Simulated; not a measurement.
# GdC2Si2Sn2Mn2Co4, r2SCAN: a self-consistent calculation at fixed positions

Program: an electronic-structure code (development build), plane waves with its own PAW datasets. The cell is a stack of two films. It was generated, and needn't be a real material.

## Input

Lengths are in Å, energies in eV and positions fractional. Keys for the starting density, mixing and convergence are left out.

```yaml
crystal:
  lattice:
    - [6.168555, 0.065896, 0.048191]
    - [0.044019, 4.157471, 0.027632]
    - [0.066027, 0.056674, 8.63417]
  atoms:
    - { symbol: Gd, position: [0.49729, 0.2912, 0.212282] }
    - { symbol: C, position: [0.143052, 0.810635, 0.333369] }
    - { symbol: C, position: [0.864688, 0.784476, 0.063989] }
    - { symbol: Si, position: [0.773512, 0.787841, 0.335053] }
    - { symbol: Si, position: [0.245281, 0.783967, 0.062324] }
    - { symbol: Sn, position: [0.511622, 0.643021, 0.571601] }
    - { symbol: Sn, position: [0.003355, 0.140205, 0.824755] }
    - { symbol: Mn, position: [0.007673, 0.645873, 0.579929] }
    - { symbol: Mn, position: [0.519147, 0.140445, 0.824901] }
    - { symbol: Co, position: [0.257188, 0.145486, 0.567429] }
    - { symbol: Co, position: [0.767395, 0.630255, 0.828475] }
    - { symbol: Co, position: [0.753589, 0.143044, 0.57506] }
    - { symbol: Co, position: [0.264732, 0.642075, 0.829873] }
kpoints:
  mp_grid: { grid: [3, 4, 2], shift: [0.0, 0.5, 0.5] }
magnetization:
  spin_polarized: false
scf:
  occupations: { method: fermi_dirac }
  lower_state_search: standard
hamiltonian:
  pseudopotentials: { kind: paw }
  xc: r2scan
basis:
  ecutwfc: 500
```

## Result

- Free energy: -51516.5636 eV per cell, -3962.8126 eV per atom (its zero depends on the PAW datasets)
- Energy extrapolated to zero smearing: -51516.1376 eV per cell
- Valence electrons: 160
- k-points at the start of the run: 12
- Spin: not polarised

Electrons near each atom are the smooth valence density's integral over a sphere (radii in Å: Gd 1.40, C 1.06, Si 1.40, Sn 1.40, Mn 1.40, Co 1.39). The spheres may overlap, only waves up to 11 Å⁻¹ are summed, and the values aren't ionic charges.

| Atom | Electrons |
|---|---|
| Gd 1 | 15.79 |
| C 2 | 3.23 |
| C 3 | 3.25 |
| Si 4 | 3.25 |
| Si 5 | 3.40 |
| Sn 6 | 12.50 |
| Sn 7 | 12.44 |
| Mn 8 | 14.46 |
| Mn 9 | 14.32 |
| Co 10 | 16.53 |
| Co 11 | 16.71 |
| Co 12 | 16.70 |
| Co 13 | 16.91 |

Long-wave Fourier components of the smooth valence density, as its integral over the cell times exp(-iG·r), in electrons:

| h k l | d, Å | Re | Im |
|---|---|---|---|
| 0 0 1 | 8.633 | -18.8 | 54.4 |
| 1 0 0 | 6.167 | -10.3 | 1.18 |
| 1 0 1 | 5.055 | -6.38 | 11.4 |
| 1 0 -1 | 4.982 | -1.93 | -10.4 |
| 0 0 2 | 4.316 | -8.80 | -3.75 |
| 0 1 0 | 4.157 | -1.39 | -3.60 |
| 0 1 1 | 3.764 | -15.3 | 5.49 |
| 0 1 -1 | 3.726 | 1.21 | 7.74 |
| 1 0 2 | 3.562 | 12.9 | 1.18 |
| 1 0 -2 | 3.511 | 11.1 | -3.05 |
| 1 1 0 | 3.481 | 2.35 | 18.3 |
| 1 -1 0 | 3.413 | -0.17 | -18.4 |
| 1 1 1 | 3.250 | 10.4 | -1.33 |
| 1 1 -1 | 3.207 | -7.39 | 6.84 |

This state isn't known to be the ground state.
